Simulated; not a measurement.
# SnSbNi, PBE: a self-consistent calculation at fixed positions

Program: an electronic-structure code (development build), plane waves with its own PAW datasets. The cell is a known structure type with other elements put in, then strained and with its atoms displaced. It was generated, and needn't be a real material.

## Input

Lengths are in Å, energies in eV and positions fractional. Keys for the starting density, mixing and convergence are left out.

```yaml
crystal:
  lattice:
    - [0.030521, 3.118952, 3.13795]
    - [3.143335, 0.029035, 3.139436]
    - [3.174103, 3.151206, -0.001733]
  atoms:
    - { symbol: Sn, position: [0.495472, 0.510204, 0.49005] }
    - { symbol: Sb, position: [0.991, 0.011494, 0.985964] }
    - { symbol: Ni, position: [0.238403, 0.255283, 0.256257] }
kpoints:
  mp_grid: { grid: [5, 5, 5], shift: [0.0, 0.5, 0.0] }
magnetization:
  spin_polarized: false
scf:
  occupations: { method: cold, width: 0.0186 }
  lower_state_search: "off"
hamiltonian:
  pseudopotentials: { kind: paw }
  xc: pbe
basis:
  ecutwfc: 420
```

## Result

- Free energy: -18348.6884 eV per cell, -6116.2295 eV per atom (its zero depends on the PAW datasets)
- Energy extrapolated to zero smearing: -18348.6884 eV per cell
- Valence electrons: 47
- k-points at the start of the run: 63
- Spin: not polarised

Electrons near each atom are the smooth valence density's integral over a sphere (radii in Å: Sn 1.40, Sb 1.40, Ni 1.38). The spheres may overlap, only waves up to 11 Å⁻¹ are summed, and the values aren't ionic charges.

| Atom | Electrons |
|---|---|
| Sn 1 | 12.31 |
| Sb 2 | 13.14 |
| Ni 3 | 17.76 |

Long-wave Fourier components of the smooth valence density, as its integral over the cell times exp(-iG·r), in electrons:

| h k l | d, Å | Re | Im |
|---|---|---|---|
| 0 0 1 | 3.644 | 0.17 | -14.5 |
| 1 1 1 | 3.642 | 0.75 | 15.3 |
| 0 1 0 | 3.597 | 0.28 | -14.9 |
| 1 0 0 | 3.595 | 1.84 | -14.4 |
| 0 1 1 | 3.143 | 3.77 | 1.15 |
| 1 1 0 | 3.140 | 3.71 | -1.00 |
| 1 0 1 | 3.120 | 3.55 | 1.62 |
| 1 1 2 | 2.236 | 24.0 | 1.15 |
| 1 0 -1 | 2.221 | 23.8 | 0.87 |
| 1 2 1 | 2.221 | 23.9 | -0.59 |
| 0 1 -1 | 2.214 | 23.7 | -1.72 |
| 2 1 1 | 2.212 | 23.7 | 2.00 |
| 1 -1 0 | 2.193 | 23.4 | 2.56 |
| 0 1 2 | 1.904 | 1.74 | 10.2 |

This state isn't known to be the ground state.
